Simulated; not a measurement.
# CdCa2, r2SCAN: a self-consistent calculation at fixed positions

Program: an electronic-structure code (development build), plane waves with its own PAW datasets. The cell is a known structure type with other elements put in, then strained and with its atoms displaced. It was generated, and needn't be a real material.

## Input

Lengths are in Å, energies in eV and positions fractional. Keys for the starting density, mixing and convergence are left out.

```yaml
crystal:
  lattice:
    - [-0.057714, 3.970358, -0.043374]
    - [3.905803, -0.057714, 0.045332]
    - [1.843397, 2.033485, -7.100097]
  atoms:
    - { symbol: Cd, position: [0.054188, 0.061843, 0.977032] }
    - { symbol: Ca, position: [0.342166, 0.354417, 0.287254] }
    - { symbol: Ca, position: [0.670436, 0.660458, 0.719188] }
kpoints:
  mp_grid: { grid: [5, 5, 3], shift: [0.0, 0.0, 0.0] }
magnetization:
  spin_polarized: false
scf:
  occupations: { method: gaussian, width: 0.0309 }
  lower_state_search: "off"
hamiltonian:
  pseudopotentials: { kind: paw }
  xc: r2scan
basis:
  ecutwfc: 500
```

## Result

- Free energy: -11912.1569 eV per cell, -3970.7190 eV per atom (its zero depends on the PAW datasets)
- Energy extrapolated to zero smearing: -11912.1558 eV per cell
- Valence electrons: 40
- k-points at the start of the run: 38
- Spin: not polarised

Electrons near each atom are the smooth valence density's integral over a sphere (radii in Å: Cd 1.40, Ca 1.40). The spheres may overlap, only waves up to 11 Å⁻¹ are summed, and the values aren't ionic charges.

| Atom | Electrons |
|---|---|
| Cd 1 | 18.70 |
| Ca 2 | 8.28 |
| Ca 3 | 8.31 |

Long-wave Fourier components of the smooth valence density, as its integral over the cell times exp(-iG·r), in electrons:

| h k l | d, Å | Re | Im |
|---|---|---|---|
| 0 0 1 | 7.098 | 14.7 | 2.76 |
| 1 0 1 | 3.843 | 5.66 | -2.48 |
| 1 0 0 | 3.801 | 7.81 | -4.88 |
| 0 1 0 | 3.786 | 6.80 | -5.49 |
| 0 1 1 | 3.743 | 6.09 | -3.13 |
| 0 0 2 | 3.549 | 2.89 | 4.70 |
| 1 0 2 | 3.073 | 22.8 | -1.46 |
| 0 1 -1 | 3.045 | 21.9 | -7.17 |
| 1 0 -1 | 3.009 | 22.4 | -6.48 |
| 0 1 2 | 2.979 | 22.7 | -2.17 |
| 1 -1 0 | 2.824 | 23.4 | 0.69 |
| 1 1 1 | 2.744 | 20.5 | -8.01 |
| 1 -1 1 | 2.653 | 10.5 | 2.36 |
| 1 -1 -1 | 2.596 | 9.12 | -1.24 |

This state isn't known to be the ground state.
